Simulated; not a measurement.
# Hf2Si2Se2, a composed functional: a self-consistent calculation at fixed positions

Program: an electronic-structure code (development build), plane waves with its own PAW datasets. The cell is strained, with displaced atoms. It was generated, and needn't be a real material.

## Input

Lengths are in Å, energies in eV and positions fractional. Keys for the starting density, mixing and convergence are left out.

```yaml
crystal:
  lattice:
    - [3.748863, 0.010342, -0.027179]
    - [0.010342, 3.698374, -0.001031]
    - [-0.062294, -0.002364, 8.307554]
  atoms:
    - { symbol: Hf, position: [0.046395, 0.486988, 0.242759] }
    - { symbol: Hf, position: [0.535786, 0.944461, 0.741798] }
    - { symbol: Si, position: [0.019729, 0.985603, 0.004747] }
    - { symbol: Si, position: [0.486843, 0.513558, 0.969738] }
    - { symbol: Se, position: [0.947583, 0.495851, 0.586359] }
    - { symbol: Se, position: [0.509925, 0.96697, 0.382689] }
kpoints:
  mp_grid: { grid: [3, 3, 1], shift: [0, 0, 0] }
magnetization:
  spin_polarized: false
scf:
  occupations: { method: fermi_dirac }
hamiltonian:
  pseudopotentials: { kind: paw }
  xc: { preset: r2scan0, exx: 0.322 }
basis:
  ecutwfc: 500
```

## Result

The hybrid ran on the mesh above. Its free energy and density were then corrected to a 5×5×2 mesh, by adding the change that an r2SCAN run showed between the two meshes.

- Free energy: -43692.3783 eV per cell, -7282.0631 eV per atom (its zero depends on the PAW datasets)
- Valence electrons: 92
- k-points at the start of the run: 5
- Spin: not polarised

Electrons near each atom are the smooth valence density's integral over a sphere (radii in Å: Hf 1.40, Si 1.40, Se 1.40). The spheres may overlap, only waves up to 11 Å⁻¹ are summed, and the values aren't ionic charges.

| Atom | Electrons |
|---|---|
| Hf 1 | 23.82 |
| Hf 2 | 23.89 |
| Si 3 | 3.50 |
| Si 4 | 3.55 |
| Se 5 | 15.21 |
| Se 6 | 15.20 |

Long-wave Fourier components of the smooth valence density, as its integral over the cell times exp(-iG·r), in electrons:

| h k l | d, Å | Re | Im |
|---|---|---|---|
| 0 0 1 | 8.307 | -17.5 | -1.81 |
| 0 0 2 | 4.153 | -29.6 | -1.91 |
| 1 0 0 | 3.748 | -1.00 | 3.12 |
| 0 1 0 | 3.698 | -1.37 | 7.65 |
| 1 0 -1 | 3.436 | 12.0 | 18.2 |
| 1 0 1 | 3.398 | -10.1 | -27.3 |
| 0 1 -1 | 3.379 | 5.96 | -23.5 |
| 0 1 1 | 3.378 | -6.30 | 20.2 |
| 1 0 -2 | 2.803 | 1.61 | 21.9 |
| 0 0 3 | 2.769 | 8.29 | 2.43 |
| 0 1 -2 | 2.763 | -0.86 | -22.8 |
| 1 0 2 | 2.763 | 6.19 | -16.7 |
| 0 1 2 | 2.761 | -4.80 | 14.8 |
| 1 1 0 | 2.640 | -48.9 | -3.59 |

This state isn't known to be the ground state.
